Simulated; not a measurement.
# K2SnBr6, a composed functional: a self-consistent calculation at fixed positions

Program: an electronic-structure code (development build), plane waves with its own PAW datasets. The cell is a known structure type with other elements put in, then strained and with its atoms displaced. It was generated, and needn't be a real material.

## Input

Lengths are in Å, energies in eV and positions fractional. Keys for the starting density, mixing and convergence are left out.

```yaml
crystal:
  lattice:
    - [-0.059597, 5.15295, 5.112477]
    - [5.061515, -0.01411, 5.06699]
    - [5.064259, 5.110206, -0.016853]
  atoms:
    - { symbol: K, position: [0.255859, 0.245968, 0.245632] }
    - { symbol: K, position: [0.749041, 0.745811, 0.744072] }
    - { symbol: Sn, position: [0.007977, 0.011099, 0.986371] }
    - { symbol: Br, position: [0.751938, 0.241215, 0.241626] }
    - { symbol: Br, position: [0.246539, 0.759122, 0.24297] }
    - { symbol: Br, position: [0.238353, 0.759057, 0.744314] }
    - { symbol: Br, position: [0.756495, 0.249664, 0.747811] }
    - { symbol: Br, position: [0.236748, 0.24932, 0.760159] }
    - { symbol: Br, position: [0.758021, 0.759476, 0.22966] }
kpoints:
  mp_grid: { grid: [3, 3, 3], shift: [0.0, 0.0, 0.0] }
magnetization:
  spin_polarized: false
scf:
  occupations: { method: fermi_dirac }
  lower_state_search: "off"
hamiltonian:
  pseudopotentials: { kind: paw }
  xc: { exchange: r2scan, correlation: pbe }
basis:
  ecutwfc: 500
```

## Result

- Free energy: -25890.1718 eV per cell, -2876.6858 eV per atom (its zero depends on the PAW datasets)
- Energy extrapolated to zero smearing: -25890.1718 eV per cell
- Valence electrons: 74
- k-points at the start of the run: 14
- Spin: not polarised

Electrons near each atom are the smooth valence density's integral over a sphere (radii in Å: K 1.40, Sn 1.40, Br 1.40). The spheres may overlap, only waves up to 11 Å⁻¹ are summed, and the values aren't ionic charges.

| Atom | Electrons |
|---|---|
| K 1 | 7.79 |
| K 2 | 7.79 |
| Sn 3 | 12.42 |
| Br 4 | 6.22 |
| Br 5 | 6.19 |
| Br 6 | 6.20 |
| Br 7 | 6.20 |
| Br 8 | 6.26 |
| Br 9 | 6.19 |

Long-wave Fourier components of the smooth valence density, as its integral over the cell times exp(-iG·r), in electrons:

| h k l | d, Å | Re | Im |
|---|---|---|---|
| 1 0 0 | 5.957 | 13.0 | -0.49 |
| 0 0 1 | 5.891 | 12.9 | 0.98 |
| 0 1 0 | 5.887 | 13.0 | -0.78 |
| 1 1 1 | 5.865 | 12.5 | -0.30 |
| 1 0 1 | 5.138 | 7.45 | 1.24 |
| 1 1 0 | 5.098 | 7.46 | -1.44 |
| 0 1 1 | 5.092 | 7.49 | -1.03 |
| 1 -1 0 | 3.637 | 13.0 | -0.36 |
| 2 1 1 | 3.629 | 12.9 | 0.17 |
| 1 0 -1 | 3.625 | 13.0 | -1.89 |
| 0 1 -1 | 3.609 | 13.0 | -0.96 |
| 1 1 2 | 3.597 | 12.9 | 0.68 |
| 1 2 1 | 3.581 | 12.9 | -0.94 |
| 2 0 1 | 3.111 | 9.02 | -0.05 |

This state isn't known to be the ground state.
